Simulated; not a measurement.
# AuO2Eu2, PBE: a self-consistent calculation at fixed positions

Program: an electronic-structure code (development build), plane waves with its own PAW datasets. The cell is a known structure type with other elements put in, then strained and with its atoms displaced. It was generated, and needn't be a real material.

## Input

Lengths are in Å, energies in eV and positions fractional. Keys for the starting density, mixing and convergence are left out.

```yaml
crystal:
  lattice:
    - [0.001342, 3.912266, 0.056022]
    - [3.871023, 0.001342, 0.015559]
    - [1.911567, 1.868176, -6.188754]
  atoms:
    - { symbol: Au, position: [0.034989, 0.994864, 0.967113] }
    - { symbol: O, position: [0.249163, 0.743433, 0.493573] }
    - { symbol: O, position: [0.740859, 0.259061, 0.487491] }
    - { symbol: Eu, position: [0.321449, 0.331217, 0.34134] }
    - { symbol: Eu, position: [0.614392, 0.651342, 0.697839] }
kpoints:
  mp_grid: { grid: [5, 5, 3], shift: [0.5, 0.5, 0.0] }
magnetization:
  spin_polarized: false
scf:
  occupations: { method: fermi_dirac }
  lower_state_search: "off"
hamiltonian:
  pseudopotentials: { kind: paw }
  xc: pbe
basis:
  ecutwfc: 420
```

## Result

- Free energy: -31810.8555 eV per cell, -6362.1711 eV per atom (its zero depends on the PAW datasets)
- Energy extrapolated to zero smearing: -31810.1066 eV per cell
- Valence electrons: 65
- k-points at the start of the run: 38
- Spin: not polarised

Electrons near each atom are the smooth valence density's integral over a sphere (radii in Å: Au 1.40, O 0.95, Eu 1.40). The spheres may overlap, only waves up to 11 Å⁻¹ are summed, and the values aren't ionic charges.

| Atom | Electrons |
|---|---|
| Au 1 | 17.77 |
| O 2 | 5.76 |
| O 3 | 5.74 |
| Eu 4 | 15.12 |
| Eu 5 | 14.86 |

Long-wave Fourier components of the smooth valence density, as its integral over the cell times exp(-iG·r), in electrons:

| h k l | d, Å | Re | Im |
|---|---|---|---|
| 0 0 1 | 6.223 | -7.31 | 4.35 |
| 1 0 0 | 3.762 | -0.30 | -5.85 |
| 0 1 0 | 3.705 | 1.14 | -0.22 |
| 1 0 1 | 3.701 | 4.00 | -0.96 |
| 0 1 1 | 3.688 | 1.76 | 4.10 |
| 0 0 2 | 3.111 | 8.33 | 9.05 |
| 1 0 -1 | 2.887 | 27.7 | 1.11 |
| 0 1 -1 | 2.841 | 29.6 | 1.25 |
| 0 1 2 | 2.819 | 27.7 | 1.34 |
| 1 0 2 | 2.806 | 28.4 | 1.23 |
| 1 1 1 | 2.752 | 19.7 | 1.84 |
| 1 -1 0 | 2.751 | 19.4 | -0.45 |
| 1 1 0 | 2.541 | 12.2 | -3.13 |
| 1 -1 -1 | 2.529 | 11.1 | -6.09 |

This state isn't known to be the ground state.
